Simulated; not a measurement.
# Br4Os, r2SCAN: a self-consistent calculation at fixed positions

Program: an electronic-structure code (development build), plane waves with its own PAW datasets. The cell is a known structure type with other elements put in, at an estimated volume. It was generated, and needn't be a real material.

## Input

Lengths are in Å, energies in eV and positions fractional. Keys for the starting density, mixing and convergence are left out.

```yaml
crystal:
  lattice:
    - [4.216684, 4.427811, 0.0]
    - [4.216684, -4.427811, 0.0]
    - [0.0, 0.0, -3.786454]
  atoms:
    - { symbol: Br, position: [0.1894, 0.8106, 0.5] }
    - { symbol: Br, position: [0.8106, 0.1894, 0.5] }
    - { symbol: Os, position: [0.0, 0.0, 0.0] }
    - { symbol: Br, position: [0.2852, 0.2852, 0.0] }
    - { symbol: Br, position: [0.7148, 0.7148, 0.0] }
kpoints:
  mp_grid: { grid: [3, 3, 5], shift: [0.0, 0.0, 0.0] }
magnetization:
  spin_polarized: false
scf:
  occupations: { method: gaussian, width: 0.2707 }
  lower_state_search: "off"
hamiltonian:
  pseudopotentials: { kind: paw }
  xc: r2scan
basis:
  ecutwfc: 500
```

## Result

- Free energy: -22569.9634 eV per cell, -4513.9927 eV per atom (its zero depends on the PAW datasets)
- Energy extrapolated to zero smearing: -22569.8528 eV per cell
- Valence electrons: 44
- k-points at the start of the run: 12
- Spin: not polarised

Electrons near each atom are the smooth valence density's integral over a sphere (radii in Å: Br 1.40, Os 1.40). The spheres may overlap, only waves up to 11 Å⁻¹ are summed, and the values aren't ionic charges.

| Atom | Electrons |
|---|---|
| Br 1 | 6.14 |
| Br 2 | 6.14 |
| Os 3 | 14.80 |
| Br 4 | 6.10 |
| Br 5 | 6.10 |

Long-wave Fourier components of the smooth valence density, as its integral over the cell times exp(-iG·r), in electrons:

| h k l | d, Å | Re | Im |
|---|---|---|---|
| 0 1 0 | 6.107 | 15.3 | 0.00 |
| 1 0 0 | 6.107 | 15.3 | 0.00 |
| 1 -1 0 | 4.428 | 14.6 | 0.00 |
| 1 1 0 | 4.217 | 12.2 | 0.00 |
| 0 0 1 | 3.787 | 10.8 | 0.00 |
| 0 1 1 | 3.218 | 5.89 | 0.00 |
| 0 1 -1 | 3.218 | 5.89 | 0.00 |
| 1 0 1 | 3.218 | 5.89 | 0.00 |
| 1 0 -1 | 3.218 | 5.89 | 0.00 |
| 0 2 0 | 3.054 | -0.25 | 0.00 |
| 2 0 0 | 3.054 | -0.25 | 0.00 |
| 1 -1 1 | 2.878 | 17.6 | 0.00 |
| 1 -1 -1 | 2.878 | 17.6 | 0.00 |
| 1 1 1 | 2.817 | -1.09 | 0.00 |

This state isn't known to be the ground state.
